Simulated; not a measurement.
# O12Ag2Au2, PBE: a self-consistent calculation at fixed positions

Program: an electronic-structure code (development build), plane waves with its own PAW datasets. The cell is a slab in vacuum. It was generated, and needn't be a real material.

## Input

Lengths are in Å, energies in eV and positions fractional. Keys for the starting density, mixing and convergence are left out.

```yaml
crystal:
  lattice:
    - [4.817737, 0.0, 0.0]
    - [2.166553, 9.293983, 0.0]
    - [0.0, 0.0, 13.324064]
  atoms:
    - { symbol: O, position: [0.863517, 0.118233, 0.057381] }
    - { symbol: O, position: [0.822971, 0.837352, 0.149316] }
    - { symbol: O, position: [0.063576, 0.324286, 0.27882] }
    - { symbol: O, position: [0.162543, 0.575302, 0.261355] }
    - { symbol: Ag, position: [0.355025, 0.459388, 0.098898] }
    - { symbol: O, position: [0.614118, 0.341386, 0.189488] }
    - { symbol: O, position: [0.093245, 0.630305, 0.029993] }
    - { symbol: Ag, position: [0.625498, 0.951672, 0.2607] }
    - { symbol: O, position: [0.077514, 0.348499, 0.09139] }
    - { symbol: O, position: [0.591579, 0.601845, 0.143485] }
    - { symbol: O, position: [0.884726, 0.087312, 0.261709] }
    - { symbol: O, position: [0.369148, 0.807749, 0.270738] }
    - { symbol: O, position: [0.350149, 0.091904, 0.157979] }
    - { symbol: O, position: [0.354668, 0.828993, 0.064191] }
    - { symbol: Au, position: [0.008166, 0.199309, 0.173207] }
    - { symbol: Au, position: [0.73247, 0.736737, 0.046704] }
kpoints:
  mp_grid: { grid: [4, 2, 1], shift: [0.0, 0.0, 0.0] }
magnetization:
  spin_polarized: false
scf:
  occupations: { method: fermi_dirac }
  lower_state_search: "off"
hamiltonian:
  pseudopotentials: { kind: paw }
  xc: pbe
basis:
  ecutwfc: 420
```

## Result

- Free energy: -48239.1339 eV per cell, -3014.9459 eV per atom (its zero depends on the PAW datasets)
- Energy extrapolated to zero smearing: -48238.7177 eV per cell
- Valence electrons: 148
- k-points at the start of the run: 6
- Spin: not polarised

Electrons near each atom are the smooth valence density's integral over a sphere (radii in Å: O 0.95, Ag 1.40, Au 1.40). The spheres may overlap, only waves up to 11 Å⁻¹ are summed, and the values aren't ionic charges.

| Atom | Electrons |
|---|---|
| O 1 | 5.38 |
| O 2 | 5.64 |
| O 3 | 5.37 |
| O 4 | 5.09 |
| Ag 5 | 18.55 |
| O 6 | 5.49 |
| O 7 | 5.62 |
| Ag 8 | 18.24 |
| O 9 | 5.65 |
| O 10 | 5.38 |
| O 11 | 5.69 |
| O 12 | 5.23 |
| O 13 | 5.66 |
| O 14 | 5.43 |
| Au 15 | 19.47 |
| Au 16 | 18.79 |

Long-wave Fourier components of the smooth valence density, as its integral over the cell times exp(-iG·r), in electrons:

| h k l | d, Å | Re | Im |
|---|---|---|---|
| 0 0 1 | 13.324 | 71.5 | -103 |
| 0 1 0 | 9.294 | 2.79 | 2.53 |
| 0 1 1 | 7.623 | -21.6 | -2.44 |
| 0 1 -1 | 7.623 | -4.66 | 18.1 |
| 0 0 2 | 6.662 | -22.5 | -66.8 |
| 0 1 2 | 5.415 | -30.6 | 32.5 |
| 0 1 -2 | 5.415 | -15.8 | 7.85 |
| 1 0 0 | 4.692 | 0.94 | 7.08 |
| 0 2 0 | 4.647 | -7.38 | 2.40 |
| 1 1 0 | 4.633 | -14.1 | 0.03 |
| 0 0 3 | 4.441 | -11.1 | -9.78 |
| 1 0 1 | 4.426 | 5.65 | 2.89 |
| 1 0 -1 | 4.426 | -2.79 | 1.81 |
| 0 2 1 | 4.388 | -7.31 | -5.73 |

This state isn't known to be the ground state.
